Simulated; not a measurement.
# TiCo2Ge, r2SCAN with spin-orbit coupling: a self-consistent calculation at fixed positions

Program: an electronic-structure code (development build), plane waves with its own PAW datasets. The cell is a known structure type with other elements put in, at an estimated volume. It was generated, and needn't be a real material.

## Input

Lengths are in Å, energies in eV and positions fractional. Keys for the starting density, mixing and convergence are left out.

```yaml
crystal:
  lattice:
    - [0.0, 2.913957, 2.913957]
    - [2.913957, 0.0, 2.913957]
    - [2.913957, 2.913957, 0.0]
  atoms:
    - { symbol: Ti, position: [0.5, 0.5, 0.5] }
    - { symbol: Co, position: [0.75, 0.75, 0.75] }
    - { symbol: Ge, position: [0.0, 0.0, 0.0] }
    - { symbol: Co, position: [0.25, 0.25, 0.25] }
kpoints:
  mp_grid: { grid: [5, 5, 5], shift: [0.0, 0.0, 0.0] }
magnetization:
  noncollinear: true
  spin_orbit: true
scf:
  occupations: { method: fermi_dirac }
hamiltonian:
  pseudopotentials: { kind: paw_fr }
  xc: r2scan
basis:
  ecutwfc: 500
```

## Result

- Free energy: -17065.4926 eV per cell, -4266.3731 eV per atom (its zero depends on the PAW datasets)
- Energy extrapolated to zero smearing: -17065.4094 eV per cell
- Valence electrons: 60
- k-points at the start of the run: 10
- Spin: spinor wavefunctions, with every site's spin moment under 0.01 μB

Electrons near each atom are the smooth valence density's integral over a sphere (radii in Å: Ti 1.40, Co 1.39, Ge 1.40). The spheres may overlap, only waves up to 11 Å⁻¹ are summed, and the values aren't ionic charges.

| Atom | Electrons |
|---|---|
| Ti 1 | 11.41 |
| Co 2 | 17.19 |
| Ge 3 | 13.54 |
| Co 4 | 17.19 |

Long-wave Fourier components of the smooth valence density, as its integral over the cell times exp(-iG·r), in electrons:

| h k l | d, Å | Re | Im |
|---|---|---|---|
| 0 0 1 | 3.365 | 2.34 | 0.00 |
| 0 1 0 | 3.365 | 2.34 | 0.00 |
| 1 0 0 | 3.365 | 2.34 | 0.00 |
| 1 1 1 | 3.365 | 2.34 | 0.00 |
| 0 1 1 | 2.914 | -8.33 | 0.00 |
| 1 0 1 | 2.914 | -8.33 | 0.00 |
| 1 1 0 | 2.914 | -8.33 | 0.00 |
| 0 1 -1 | 2.061 | 32.0 | 0.00 |
| 1 0 -1 | 2.061 | 32.0 | 0.00 |
| 1 1 2 | 2.061 | 32.0 | 0.00 |
| 1 2 1 | 2.061 | 32.0 | 0.00 |
| 1 -1 0 | 2.061 | 32.0 | 0.00 |
| 2 1 1 | 2.061 | 32.0 | 0.00 |
| 0 1 2 | 1.757 | 2.55 | 0.00 |

A later search on this cell and these settings reached a state 168 meV per atom lower, so the state above isn't the ground state.
